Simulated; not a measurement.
# KF3CoO3ZrCa, r2SCAN: a self-consistent calculation at fixed positions

Program: an electronic-structure code (development build), plane waves with its own PAW datasets. The cell is a stack of two films. It was generated, and needn't be a real material.

## Input

Lengths are in Å, energies in eV and positions fractional. Keys for the starting density, mixing and convergence are left out.

```yaml
crystal:
  lattice:
    - [4.085238, -0.043426, -0.018566]
    - [-0.043426, 4.099281, -0.007443]
    - [-0.04204, -0.016854, 8.914705]
  atoms:
    - { symbol: K, position: [0.582287, 0.138781, 0.128967] }
    - { symbol: F, position: [0.594186, 0.643077, 0.341529] }
    - { symbol: F, position: [0.077854, 0.194154, 0.333737] }
    - { symbol: F, position: [0.131959, 0.674522, 0.094412] }
    - { symbol: Co, position: [0.050541, 0.704519, 0.336932] }
    - { symbol: O, position: [0.251569, 0.03254, 0.846773] }
    - { symbol: O, position: [0.272711, 0.555857, 0.624544] }
    - { symbol: O, position: [0.705016, 0.530291, 0.836552] }
    - { symbol: Zr, position: [0.238659, 0.528538, 0.834028] }
    - { symbol: Ca, position: [0.689366, 0.072404, 0.594827] }
  symmetry: { detect: false, time_reversal: true }
kpoints:
  mp_grid: { grid: [5, 5, 2], shift: [0.5, 0.5, 0.0] }
magnetization:
  spin_polarized: true
scf:
  occupations: { method: fermi_dirac, width: 0.0123 }
  lower_state_search: "off"
hamiltonian:
  pseudopotentials: { kind: paw }
  xc: r2scan
basis:
  ecutwfc: 500
```

## Result

- Free energy: -16835.8961 eV per cell, -1683.5896 eV per atom (its zero depends on the PAW datasets)
- Energy extrapolated to zero smearing: -16835.8951 eV per cell
- Valence electrons: 87
- k-points at the start of the run: 26
- Spin: collinear
- Total spin moment of the cell: about 2.9 μB

Electrons near each atom are the smooth valence density's integral over a sphere (radii in Å: K 1.40, F 0.96, Co 1.39, O 0.95, Zr 1.40, Ca 1.40). The spheres may overlap, only waves up to 11 Å⁻¹ are summed, and the values aren't ionic charges. The spin moments are the program's own, from other spheres that don't overlap.

| Atom | Electrons | Spin moment, μB |
|---|---|---|
| K 1 | 7.85 | 0.00 |
| F 2 | 6.75 | 0.06 |
| F 3 | 6.74 | 0.06 |
| F 4 | 6.71 | 0.04 |
| Co 5 | 16.30 | 2.42 |
| O 6 | 5.75 | 0.01 |
| O 7 | 5.72 | 0.04 |
| O 8 | 5.78 | 0.01 |
| Zr 9 | 10.83 | 0.00 |
| Ca 10 | 8.21 | 0.00 |

Long-wave Fourier components of the smooth valence density, as its integral over the cell times exp(-iG·r), in electrons:

| h k l | d, Å | Re | Im |
|---|---|---|---|
| 0 0 1 | 8.914 | -3.89 | -6.74 |
| 0 0 2 | 4.457 | -16.2 | 16.5 |
| 0 1 0 | 4.099 | -11.0 | 13.3 |
| 1 0 0 | 4.084 | 8.05 | -12.2 |
| 0 1 -1 | 3.729 | -10.4 | -0.48 |
| 1 0 -1 | 3.726 | -7.61 | 7.53 |
| 0 1 1 | 3.718 | 7.93 | -6.54 |
| 1 0 1 | 3.700 | -2.03 | -17.8 |
| 1 0 -2 | 3.025 | -12.0 | -8.80 |
| 0 1 -2 | 3.023 | 17.1 | 6.54 |
| 0 1 2 | 3.011 | -4.64 | -14.7 |
| 1 0 2 | 2.997 | 2.58 | 17.7 |
| 0 0 3 | 2.971 | 7.76 | -0.22 |
| 1 -1 0 | 2.924 | -11.0 | -2.91 |

This state isn't known to be the ground state.
